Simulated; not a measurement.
# Pt5SbMn, PBE: a self-consistent calculation at fixed positions

Program: an electronic-structure code (development build), plane waves with its own PAW datasets. The cell is a known structure type with other elements put in, then strained and with its atoms displaced. It was generated, and needn't be a real material.

## Input

Lengths are in Å, energies in eV and positions fractional. Keys for the starting density, mixing and convergence are left out.

```yaml
crystal:
  lattice:
    - [4.103265, 0.041937, -0.057486]
    - [0.041937, 4.077925, -0.026188]
    - [-0.103716, -0.047248, 7.352621]
  atoms:
    - { symbol: Pt, position: [0.011035, 0.51966, 0.27336] }
    - { symbol: Pt, position: [0.525779, 0.975083, 0.272754] }
    - { symbol: Pt, position: [0.993103, 0.497463, 0.704829] }
    - { symbol: Pt, position: [0.480039, 0.957872, 0.733425] }
    - { symbol: Pt, position: [0.98787, 0.98731, 0.021896] }
    - { symbol: Sb, position: [0.035847, 0.98279, 0.463312] }
    - { symbol: Mn, position: [0.530121, 0.486884, 0.002101] }
kpoints:
  mp_grid: { grid: [5, 5, 3], shift: [0.0, 0.0, 0.0] }
magnetization:
  spin_polarized: false
scf:
  occupations: { method: fermi_dirac }
  lower_state_search: "off"
hamiltonian:
  pseudopotentials: { kind: paw }
  xc: pbe
basis:
  ecutwfc: 420
```

## Result

- Free energy: -72996.6245 eV per cell, -10428.0892 eV per atom (its zero depends on the PAW datasets)
- Energy extrapolated to zero smearing: -72996.4120 eV per cell
- Valence electrons: 120
- k-points at the start of the run: 38
- Spin: not polarised

Electrons near each atom are the smooth valence density's integral over a sphere (radii in Å: Pt 1.40, Sb 1.40, Mn 1.40). The spheres may overlap, only waves up to 11 Å⁻¹ are summed, and the values aren't ionic charges.

| Atom | Electrons |
|---|---|
| Pt 1 | 17.25 |
| Pt 2 | 17.20 |
| Pt 3 | 16.87 |
| Pt 4 | 16.86 |
| Pt 5 | 16.90 |
| Sb 6 | 13.73 |
| Mn 7 | 14.15 |

Long-wave Fourier components of the smooth valence density, as its integral over the cell times exp(-iG·r), in electrons:

| h k l | d, Å | Re | Im |
|---|---|---|---|
| 0 0 1 | 7.350 | 6.08 | -5.87 |
| 1 0 0 | 4.101 | 12.4 | 1.02 |
| 0 1 0 | 4.077 | 11.7 | 8.37 |
| 0 0 2 | 3.675 | -14.5 | -1.37 |
| 1 0 -1 | 3.625 | -12.5 | 9.47 |
| 0 1 -1 | 3.584 | -7.19 | 2.00 |
| 0 1 1 | 3.547 | -5.61 | -5.57 |
| 1 0 1 | 3.540 | -8.75 | 0.87 |
| 1 1 0 | 2.921 | -12.1 | -3.01 |
| 1 -1 0 | 2.863 | -12.7 | -1.72 |
| 1 0 -2 | 2.776 | 7.58 | 3.07 |
| 0 1 -2 | 2.747 | 6.64 | -8.81 |
| 1 1 -1 | 2.742 | 11.8 | 4.16 |
| 0 1 2 | 2.713 | 5.41 | 0.14 |

This state isn't known to be the ground state.
